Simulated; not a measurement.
# C4Ag4S4N4, a composed functional: a self-consistent calculation at fixed positions

Program: an electronic-structure code (development build), plane waves with its own PAW datasets. The cell is a known structure type with other elements put in, at an estimated volume, with no exact symmetry. It was generated, and needn't be a real material.

## Input

Lengths are in Å, energies in eV and positions fractional. Keys for the starting density, mixing and convergence are left out.

```yaml
crystal:
  lattice:
    - [4.45039919, 4.07558628, 0.01491035]
    - [4.37874446, -3.99691018, -0.04771848]
    - [0.53706666, -0.05958971, -8.11408701]
  atoms:
    - { symbol: C, position: [0.564358, 0.184049, 0.912183] }
    - { symbol: C, position: [0.304719, 0.940624, 0.585842] }
    - { symbol: C, position: [0.446866, 0.809822, 0.080788] }
    - { symbol: C, position: [0.693371, 0.067528, 0.412197] }
    - { symbol: Ag, position: [0.755733, 0.538363, 0.592155] }
    - { symbol: Ag, position: [0.961165, 0.753164, 0.899334] }
    - { symbol: Ag, position: [0.249749, 0.462647, 0.402242] }
    - { symbol: Ag, position: [0.031365, 0.246839, 0.101401] }
    - { symbol: S, position: [0.725412, 0.298197, 0.302252] }
    - { symbol: S, position: [0.200574, 0.77172, 0.205923] }
    - { symbol: S, position: [0.280298, 0.703401, 0.704898] }
    - { symbol: S, position: [0.795073, 0.230048, 0.793976] }
    - { symbol: "N", position: [0.377607, 0.240661, 0.948954] }
    - { symbol: "N", position: [0.266497, 0.13469, 0.552171] }
    - { symbol: "N", position: [0.635464, 0.768274, 0.047548] }
    - { symbol: "N", position: [0.732806, 0.864026, 0.455888] }
kpoints:
  mp_grid: { grid: [3, 3, 3], shift: [0.0, 0.5, 0.5] }
magnetization:
  spin_polarized: false
scf:
  occupations: { method: cold, width: 0.1032 }
  lower_state_search: "off"
hamiltonian:
  pseudopotentials: { kind: paw }
  xc: { exchange: { b88: 0.61, rpw86: 0.39 }, correlation: lyp }
basis:
  ecutwfc: 420
```

## Result

- Free energy: -36663.7494 eV per cell, -2291.4843 eV per atom (its zero depends on the PAW datasets)
- Energy extrapolated to zero smearing: -36663.7494 eV per cell
- Valence electrons: 136
- k-points at the start of the run: 14
- Spin: not polarised

Electrons near each atom are the smooth valence density's integral over a sphere (radii in Å: C 1.06, Ag 1.40, S 1.32, N 1.02). The spheres may overlap, only waves up to 11 Å⁻¹ are summed, and the values aren't ionic charges.

| Atom | Electrons |
|---|---|
| C 1 | 4.76 |
| C 2 | 4.81 |
| C 3 | 4.68 |
| C 4 | 4.65 |
| Ag 5 | 18.02 |
| Ag 6 | 17.94 |
| Ag 7 | 18.00 |
| Ag 8 | 17.91 |
| S 9 | 5.76 |
| S 10 | 5.47 |
| S 11 | 5.63 |
| S 12 | 5.63 |
| N 13 | 5.26 |
| N 14 | 5.31 |
| N 15 | 5.30 |
| N 16 | 5.16 |

Long-wave Fourier components of the smooth valence density, as its integral over the cell times exp(-iG·r), in electrons:

| h k l | d, Å | Re | Im |
|---|---|---|---|
| 0 0 1 | 8.111 | -1.05 | -0.05 |
| 1 0 0 | 6.007 | 18.9 | 1.28 |
| 0 1 0 | 5.895 | -18.0 | 0.00 |
| 1 0 1 | 4.912 | 2.16 | 0.17 |
| 0 1 1 | 4.907 | 3.02 | 0.83 |
| 1 0 -1 | 4.746 | 33.1 | 0.79 |
| 0 1 -1 | 4.642 | 35.7 | -0.42 |
| 1 1 0 | 4.403 | -11.1 | 0.32 |
| 0 0 2 | 4.056 | 25.8 | 0.59 |
| 1 -1 0 | 4.035 | 3.25 | 0.04 |
| 1 1 1 | 3.989 | 0.30 | -0.10 |
| 1 1 -1 | 3.761 | 2.04 | 1.16 |
| 1 -1 -1 | 3.636 | -33.4 | 0.59 |
| 1 -1 1 | 3.591 | 33.8 | 0.72 |

This state isn't known to be the ground state.
